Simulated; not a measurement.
# Sn2NdNi2, PBE +U: a self-consistent calculation at fixed positions

Program: an electronic-structure code (development build), plane waves with its own PAW datasets. The cell matches entry 1539403 of the Crystallography Open Database, at 1.031 times its volume per atom.

## Input

Lengths are in Å, energies in eV and positions fractional. Keys for the starting density, mixing and convergence are left out.

```yaml
crystal:
  lattice:
    - [-2.2277827, 2.2277827, 5.1111224]
    - [2.2277827, -2.2277827, 5.1111224]
    - [2.2277827, 2.2277827, -5.1111224]
  atoms:
    - { symbol: Sn, position: [0.38, 0.38, 0.0] }
    - { symbol: Sn, position: [0.62, 0.62, 0.0] }
    - { symbol: Nd, position: [0.0, 0.0, 0.0] }
    - { symbol: Ni, position: [0.75, 0.25, 0.5] }
    - { symbol: Ni, position: [0.25, 0.75, 0.5] }
kpoints:
  mp_grid: { grid: [5, 5, 6], shift: [0.5, 0.5, 0.0] }
magnetization:
  spin_polarized: true
scf:
  occupations: { method: fermi_dirac }
hamiltonian:
  pseudopotentials: { kind: paw }
  xc: pbe
  hubbard: { projectors: atomic, sites: [{ species: Nd, l: f, u_eff: 2.63 }] }
basis:
  ecutwfc: 420
```

## Result

- Free energy: -31059.9406 eV per cell, -6211.9881 eV per atom (its zero depends on the PAW datasets)
- Energy extrapolated to zero smearing: -31059.8638 eV per cell
- Valence electrons: 78
- k-points at the start of the run: 76 (the crystal's symmetry wasn't imposed)
- Spin: collinear
- Total spin moment of the cell: about 3.3 μB

Electrons near each atom are the smooth valence density's integral over a sphere (radii in Å: Sn 1.40, Nd 1.40, Ni 1.38). The spheres may overlap, only waves up to 11 Å⁻¹ are summed, and the values aren't ionic charges. The spin moments are the program's own, from other spheres that don't overlap.

| Atom | Electrons | Spin moment, μB |
|---|---|---|
| Sn 1 | 12.60 | 0.00 |
| Sn 2 | 12.60 | 0.00 |
| Nd 3 | 11.45 | 3.23 |
| Ni 4 | 17.57 | 0.00 |
| Ni 5 | 17.57 | 0.00 |

Eigenvalues of the Hubbard occupation matrices (spin up; spin down):

- Nd 3 4f: 0.01 0.02 0.02 0.21 1.00 1.00 1.00; 0.01 0.01 0.01 0.01 0.01 0.01 0.01

Long-wave Fourier components of the smooth valence density, as its integral over the cell times exp(-iG·r), in electrons:

| h k l | d, Å | Re | Im |
|---|---|---|---|
| 1 1 -1 | 5.111 | -20.7 | 0.00 |
| 0 1 0 | 4.084 | -5.93 | 0.00 |
| 0 1 -1 | 4.084 | -5.93 | 0.00 |
| 1 0 0 | 4.084 | -5.93 | 0.00 |
| 1 0 -1 | 4.084 | -5.93 | 0.00 |
| 0 0 1 | 3.151 | -4.04 | 0.00 |
| 1 -1 0 | 3.151 | -4.04 | 0.00 |
| 1 2 -2 | 2.707 | 15.1 | 0.00 |
| 1 2 -1 | 2.707 | 15.1 | 0.00 |
| 2 1 -2 | 2.707 | 15.1 | 0.00 |
| 2 1 -1 | 2.707 | 15.1 | 0.00 |
| 0 2 -1 | 2.682 | 32.2 | 0.00 |
| 1 1 0 | 2.682 | 32.2 | 0.00 |
| 1 1 -2 | 2.682 | 32.2 | 0.00 |

This state isn't known to be the ground state. An open f shell has many self-consistent states, and a run often ends in a higher one.
